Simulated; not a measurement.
# YRu2Si2, PBE: a self-consistent calculation at fixed positions

Program: an electronic-structure code (development build), plane waves with its own PAW datasets. The cell is strained, with displaced atoms. It was generated, and needn't be a real material.

## Input

Lengths are in Å, energies in eV and positions fractional. Keys for the starting density, mixing and convergence are left out.

```yaml
crystal:
  lattice:
    - [0.02208, 4.034695, 0.036701]
    - [4.029183, 0.02208, 0.024849]
    - [1.997118, 1.986274, -4.755247]
  atoms:
    - { symbol: "Y", position: [0.056929, 0.042202, 0.9595] }
    - { symbol: Ru, position: [0.756626, 0.231155, 0.492142] }
    - { symbol: Ru, position: [0.245391, 0.697539, 0.516874] }
    - { symbol: Si, position: [0.380472, 0.382253, 0.269242] }
    - { symbol: Si, position: [0.645515, 0.623747, 0.795592] }
kpoints:
  mp_grid: { grid: [5, 5, 4], shift: [0.0, 0.5, 0.5] }
magnetization:
  spin_polarized: false
scf:
  occupations: { method: fermi_dirac }
  lower_state_search: "off"
hamiltonian:
  pseudopotentials: { kind: paw }
  xc: pbe
basis:
  ecutwfc: 420
```

## Result

- Free energy: -16880.6385 eV per cell, -3376.1277 eV per atom (its zero depends on the PAW datasets)
- Energy extrapolated to zero smearing: -16880.5806 eV per cell
- Valence electrons: 51
- k-points at the start of the run: 50
- Spin: not polarised

Electrons near each atom are the smooth valence density's integral over a sphere (radii in Å: Y 1.40, Ru 1.40, Si 1.40). The spheres may overlap, only waves up to 11 Å⁻¹ are summed, and the values aren't ionic charges.

| Atom | Electrons |
|---|---|
| Y 1 | 9.02 |
| Ru 2 | 15.59 |
| Ru 3 | 15.66 |
| Si 4 | 4.55 |
| Si 5 | 4.05 |

Long-wave Fourier components of the smooth valence density, as its integral over the cell times exp(-iG·r), in electrons:

| h k l | d, Å | Re | Im |
|---|---|---|---|
| 0 0 1 | 4.785 | -18.0 | 2.65 |
| 1 0 0 | 3.741 | 4.59 | -2.14 |
| 0 1 0 | 3.729 | 1.35 | -2.24 |
| 0 1 1 | 3.697 | 4.59 | 0.63 |
| 1 0 1 | 3.694 | 4.78 | 0.09 |
| 1 1 1 | 2.866 | -11.7 | -5.99 |
| 1 -1 0 | 2.835 | -11.1 | 3.66 |
| 1 0 -1 | 2.524 | 2.42 | -2.37 |
| 0 1 -1 | 2.516 | 7.19 | -1.20 |
| 0 1 2 | 2.486 | 5.34 | 0.83 |
| 1 1 0 | 2.482 | 18.5 | 1.09 |
| 1 0 2 | 2.481 | 2.67 | 0.44 |
| 1 -1 -1 | 2.444 | 18.9 | -4.44 |
| 1 1 2 | 2.436 | 19.3 | 1.96 |

This state isn't known to be the ground state.
